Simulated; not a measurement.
# B2N3Pr3Ni2, PBE: a self-consistent calculation at fixed positions

Program: an electronic-structure code (development build), plane waves with its own PAW datasets. The cell is a known structure type with other elements put in, at an estimated volume. It was generated, and needn't be a real material.

## Input

Lengths are in Å, energies in eV and positions fractional. Keys for the starting density, mixing and convergence are left out.

```yaml
crystal:
  lattice:
    - [0.0, 3.56809363, 0.0]
    - [3.56809363, 0.0, 0.0]
    - [1.78404682, 1.78404682, -10.10297434]
  atoms:
    - { symbol: B, position: [0.19767, 0.19767, 0.60466] }
    - { symbol: B, position: [0.80233, 0.80233, 0.39534] }
    - { symbol: "N", position: [0.11431, 0.11431, 0.77138] }
    - { symbol: "N", position: [0.88569, 0.88569, 0.22862] }
    - { symbol: Pr, position: [0.37306, 0.37306, 0.25388] }
    - { symbol: Pr, position: [0.62694, 0.62694, 0.74612] }
    - { symbol: "N", position: [0.5, 0.5, 0.0] }
    - { symbol: Pr, position: [0.0, 0.0, 0.0] }
    - { symbol: Ni, position: [0.25, 0.75, 0.5] }
    - { symbol: Ni, position: [0.75, 0.25, 0.5] }
kpoints:
  mp_grid: { grid: [5, 5, 2], shift: [0.5, 0.5, 0.5] }
magnetization:
  spin_polarized: true
scf:
  occupations: { method: fermi_dirac }
hamiltonian:
  pseudopotentials: { kind: paw }
  xc: pbe
basis:
  ecutwfc: 420
```

## Result

- Free energy: -33957.2200 eV per cell, -3395.7220 eV per atom (its zero depends on the PAW datasets)
- Energy extrapolated to zero smearing: -33956.8996 eV per cell
- Valence electrons: 96
- k-points at the start of the run: 15
- Spin: collinear
- Total spin moment of the cell: about 5.7 μB

Electrons near each atom are the smooth valence density's integral over a sphere (radii in Å: B 1.15, N 1.02, Pr 1.40, Ni 1.38). The spheres may overlap, only waves up to 11 Å⁻¹ are summed, and the values aren't ionic charges. The spin moments are the program's own, from other spheres that don't overlap.

| Atom | Electrons | Spin moment, μB |
|---|---|---|
| B 1 | 3.11 | 0.00 |
| B 2 | 3.11 | 0.00 |
| N 3 | 4.91 | -0.06 |
| N 4 | 4.91 | -0.06 |
| Pr 5 | 10.57 | 1.75 |
| Pr 6 | 10.57 | 1.75 |
| N 7 | 4.76 | -0.13 |
| Pr 8 | 10.61 | 1.51 |
| Ni 9 | 18.28 | 0.13 |
| Ni 10 | 18.28 | 0.13 |

Long-wave Fourier components of the smooth valence density, as its integral over the cell times exp(-iG·r), in electrons:

| h k l | d, Å | Re | Im |
|---|---|---|---|
| 0 0 1 | 10.103 | -21.9 | 0.00 |
| 0 0 2 | 5.051 | 20.2 | 0.00 |
| 0 1 0 | 3.514 | 0.24 | 0.00 |
| 0 1 1 | 3.514 | 0.24 | 0.00 |
| 1 0 0 | 3.514 | 0.24 | 0.00 |
| 1 0 1 | 3.514 | 0.24 | 0.00 |
| 0 0 3 | 3.368 | -19.1 | 0.00 |
| 0 1 2 | 3.153 | 4.89 | 0.00 |
| 0 1 -1 | 3.153 | 4.89 | 0.00 |
| 1 0 2 | 3.153 | 4.89 | 0.00 |
| 1 0 -1 | 3.153 | 4.89 | 0.00 |
| 0 1 3 | 2.675 | 4.30 | 0.00 |
| 0 1 -2 | 2.675 | 4.30 | 0.00 |
| 1 0 3 | 2.675 | 4.30 | 0.00 |

This state isn't known to be the ground state. An open f shell has many self-consistent states, and a run often ends in a higher one.
